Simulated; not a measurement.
# WBa2ZnO6, r2SCAN: a self-consistent calculation at fixed positions

Program: an electronic-structure code (development build), plane waves with its own PAW datasets. The cell is a slab in vacuum. It was generated, and needn't be a real material.

## Input

Lengths are in Å, energies in eV and positions fractional. Keys for the starting density, mixing and convergence are left out.

```yaml
crystal:
  lattice:
    - [5.491437, 0.0, 0.0]
    - [2.866261, -4.907185, 0.0]
    - [0.0, 0.0, 12.60708]
  atoms:
    - { symbol: W, position: [0.119556, 0.080565, 0.150907] }
    - { symbol: Ba, position: [0.469946, 0.416061, 0.244493] }
    - { symbol: Ba, position: [0.797296, 0.772533, 0.043568] }
    - { symbol: Zn, position: [0.809273, 0.73596, 0.338849] }
    - { symbol: O, position: [0.450107, 0.927244, 0.243018] }
    - { symbol: O, position: [0.978733, 0.394787, 0.236671] }
    - { symbol: O, position: [0.829456, 0.268311, 0.064124] }
    - { symbol: O, position: [0.279785, 0.813783, 0.064001] }
    - { symbol: O, position: [0.287465, 0.262236, 0.068815] }
    - { symbol: O, position: [0.980792, 0.941233, 0.234972] }
kpoints:
  mp_grid: { grid: [4, 4, 1], shift: [0.5, 0.5, 0.0] }
magnetization:
  spin_polarized: false
scf:
  occupations: { method: gaussian, width: 0.0736 }
  lower_state_search: "off"
hamiltonian:
  pseudopotentials: { kind: paw }
  xc: r2scan
basis:
  ecutwfc: 500
```

## Result

- Free energy: -29067.5330 eV per cell, -2906.7533 eV per atom (its zero depends on the PAW datasets)
- Energy extrapolated to zero smearing: -29067.5324 eV per cell
- Valence electrons: 82
- k-points at the start of the run: 8
- Spin: not polarised

Electrons near each atom are the smooth valence density's integral over a sphere (radii in Å: W 1.40, Ba 1.40, Zn 1.40, O 0.95). The spheres may overlap, only waves up to 11 Å⁻¹ are summed, and the values aren't ionic charges.

| Atom | Electrons |
|---|---|
| W 1 | 14.84 |
| Ba 2 | 7.39 |
| Ba 3 | 7.35 |
| Zn 4 | 11.03 |
| O 5 | 5.74 |
| O 6 | 5.77 |
| O 7 | 5.81 |
| O 8 | 5.90 |
| O 9 | 5.66 |
| O 10 | 5.92 |

Long-wave Fourier components of the smooth valence density, as its integral over the cell times exp(-iG·r), in electrons:

| h k l | d, Å | Re | Im |
|---|---|---|---|
| 0 0 1 | 12.607 | 28.7 | -57.5 |
| 0 0 2 | 6.303 | -14.8 | -21.1 |
| 0 1 0 | 4.907 | 10.4 | 3.04 |
| 1 1 0 | 4.842 | -6.57 | -10.1 |
| 1 0 0 | 4.742 | 12.8 | 0.71 |
| 0 1 1 | 4.573 | 9.08 | -15.4 |
| 0 1 -1 | 4.573 | 5.73 | -0.44 |
| 1 1 1 | 4.520 | -2.16 | -4.44 |
| 1 1 -1 | 4.520 | 13.1 | -13.0 |
| 1 0 1 | 4.438 | 4.67 | -18.0 |
| 1 0 -1 | 4.438 | 4.57 | 0.44 |
| 0 0 3 | 4.202 | 5.79 | -1.80 |
| 0 1 2 | 3.872 | -16.0 | -10.1 |
| 0 1 -2 | 3.872 | 12.4 | 8.90 |

This state isn't known to be the ground state.
